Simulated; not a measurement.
# Sn2Hf2O8, a composed functional: a self-consistent calculation at fixed positions

Program: an electronic-structure code (development build), plane waves with its own PAW datasets. The cell is a known structure type with other elements put in, then strained and with its atoms displaced. It was generated, and needn't be a real material.

## Input

Lengths are in Å, energies in eV and positions fractional. Keys for the starting density, mixing and convergence are left out.

```yaml
crystal:
  lattice:
    - [0.018763, 5.062953, 0.010677]
    - [5.037073, 0.018763, -0.00752]
    - [2.536036, 2.529332, -5.460395]
  atoms:
    - { symbol: Sn, position: [0.008304, 0.00423, 0.991723] }
    - { symbol: Sn, position: [0.775765, 0.261364, 0.489954] }
    - { symbol: Hf, position: [0.51665, 0.513383, 0.00885] }
    - { symbol: Hf, position: [0.266655, 0.752845, 0.494283] }
    - { symbol: O, position: [0.276817, 0.348068, 0.833167] }
    - { symbol: O, position: [0.102592, 0.16188, 0.333691] }
    - { symbol: O, position: [0.89847, 0.800569, 0.833827] }
    - { symbol: O, position: [0.554102, 0.509425, 0.326007] }
    - { symbol: O, position: [0.50557, 0.906599, 0.688177] }
    - { symbol: O, position: [0.607147, 0.077912, 0.184566] }
    - { symbol: O, position: [0.828513, 0.416148, 0.673629] }
    - { symbol: O, position: [0.179636, 0.732674, 0.179491] }
kpoints:
  mp_grid: { grid: [4, 4, 4], shift: [0.5, 0.5, 0.0] }
magnetization:
  spin_polarized: false
scf:
  occupations: { method: fermi_dirac, width: 0.0152 }
  lower_state_search: "off"
hamiltonian:
  pseudopotentials: { kind: paw }
  xc: { exchange: { rpw86: 0.5, slater: 0.5 }, correlation: lyp }
basis:
  ecutwfc: 420
```

## Result

- Free energy: -47547.0078 eV per cell, -3962.2507 eV per atom (its zero depends on the PAW datasets)
- Energy extrapolated to zero smearing: -47547.0078 eV per cell
- Valence electrons: 128
- k-points at the start of the run: 32
- Spin: not polarised

Electrons near each atom are the smooth valence density's integral over a sphere (radii in Å: Sn 1.40, Hf 1.40, O 0.95). The spheres may overlap, only waves up to 11 Å⁻¹ are summed, and the values aren't ionic charges.

| Atom | Electrons |
|---|---|
| Sn 1 | 13.07 |
| Sn 2 | 13.82 |
| Hf 3 | 24.04 |
| Hf 4 | 23.85 |
| O 5 | 5.76 |
| O 6 | 5.86 |
| O 7 | 5.80 |
| O 8 | 5.80 |
| O 9 | 5.76 |
| O 10 | 5.75 |
| O 11 | 5.84 |
| O 12 | 5.78 |

Long-wave Fourier components of the smooth valence density, as its integral over the cell times exp(-iG·r), in electrons:

| h k l | d, Å | Re | Im |
|---|---|---|---|
| 0 0 1 | 5.462 | 0.14 | -2.29 |
| 1 0 0 | 4.601 | -13.2 | -9.13 |
| 1 0 1 | 4.586 | -13.0 | 13.5 |
| 0 1 1 | 4.579 | -9.67 | -6.21 |
| 0 1 0 | 4.569 | -10.9 | 11.6 |
| 1 1 1 | 3.584 | -2.01 | -1.83 |
| 1 -1 0 | 3.558 | 0.18 | 1.15 |
| 1 1 0 | 2.998 | 47.4 | -7.00 |
| 1 1 2 | 2.995 | 49.6 | -7.16 |
| 1 -1 -1 | 2.988 | 49.6 | -4.43 |
| 1 -1 1 | 2.974 | 49.6 | -2.71 |
| 1 0 -1 | 2.962 | -2.61 | 4.13 |
| 0 1 2 | 2.955 | -5.75 | 8.10 |
| 1 0 2 | 2.950 | -1.74 | -0.74 |

This state isn't known to be the ground state.
